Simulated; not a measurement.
# Pt4Sb4Si4, r2SCAN: a self-consistent calculation at fixed positions

Program: an electronic-structure code (development build), plane waves with its own PAW datasets. The cell is a known structure type with other elements put in, at an estimated volume. It was generated, and needn't be a real material.

## Input

Lengths are in Å, energies in eV and positions fractional. Keys for the starting density, mixing and convergence are left out.

```yaml
crystal:
  lattice:
    - [6.979445, 0.0, 0.0]
    - [0.0, 4.127891, 0.0]
    - [0.0, 0.0, 7.976584]
  atoms:
    - { symbol: Pt, position: [0.14563, 0.25, 0.0638] }
    - { symbol: Pt, position: [0.35437, 0.75, 0.5638] }
    - { symbol: Pt, position: [0.64563, 0.25, 0.4362] }
    - { symbol: Pt, position: [0.85437, 0.75, 0.9362] }
    - { symbol: Sb, position: [0.02422, 0.25, 0.67823] }
    - { symbol: Sb, position: [0.47578, 0.75, 0.17823] }
    - { symbol: Sb, position: [0.52422, 0.25, 0.82177] }
    - { symbol: Sb, position: [0.97578, 0.75, 0.32177] }
    - { symbol: Si, position: [0.26297, 0.25, 0.37804] }
    - { symbol: Si, position: [0.23703, 0.75, 0.87804] }
    - { symbol: Si, position: [0.76297, 0.25, 0.12196] }
    - { symbol: Si, position: [0.73703, 0.75, 0.62196] }
kpoints:
  mp_grid: { grid: [3, 4, 3], shift: [0.0, 0.5, 0.0] }
magnetization:
  spin_polarized: false
scf:
  occupations: { method: fermi_dirac, width: 0.0431 }
  lower_state_search: "off"
hamiltonian:
  pseudopotentials: { kind: paw }
  xc: r2scan
basis:
  ecutwfc: 500
```

## Result

- Free energy: -78698.4394 eV per cell, -6558.2033 eV per atom (its zero depends on the PAW datasets)
- Energy extrapolated to zero smearing: -78698.4268 eV per cell
- Valence electrons: 148
- k-points at the start of the run: 8
- Spin: not polarised

Electrons near each atom are the smooth valence density's integral over a sphere (radii in Å: Pt 1.40, Sb 1.40, Si 1.40). The spheres may overlap, only waves up to 11 Å⁻¹ are summed, and the values aren't ionic charges.

| Atom | Electrons |
|---|---|
| Pt 1 | 16.97 |
| Pt 2 | 16.97 |
| Pt 3 | 16.97 |
| Pt 4 | 16.97 |
| Sb 5 | 12.97 |
| Sb 6 | 12.97 |
| Sb 7 | 12.97 |
| Sb 8 | 12.97 |
| Si 9 | 3.28 |
| Si 10 | 3.28 |
| Si 11 | 3.28 |
| Si 12 | 3.28 |

Long-wave Fourier components of the smooth valence density, as its integral over the cell times exp(-iG·r), in electrons:

| h k l | d, Å | Re | Im |
|---|---|---|---|
| 1 0 1 | 5.253 | 13.5 | 0.00 |
| 1 0 -1 | 5.253 | 13.5 | 0.00 |
| 0 0 2 | 3.988 | 11.0 | 0.00 |
| 0 1 1 | 3.666 | 12.3 | 0.00 |
| 0 1 -1 | 3.666 | -12.3 | 0.00 |
| 2 0 0 | 3.490 | 19.1 | 0.00 |
| 1 0 2 | 3.463 | -26.8 | 0.00 |
| 1 0 -2 | 3.463 | 26.8 | 0.00 |
| 1 1 1 | 3.246 | -27.9 | 0.00 |
| 1 1 -1 | 3.246 | -27.9 | 0.00 |
| 1 -1 1 | 3.246 | 27.9 | 0.00 |
| 1 -1 -1 | 3.246 | 27.9 | 0.00 |
| 2 0 1 | 3.197 | -6.87 | 0.00 |
| 2 0 -1 | 3.197 | 6.87 | 0.00 |

This state isn't known to be the ground state.
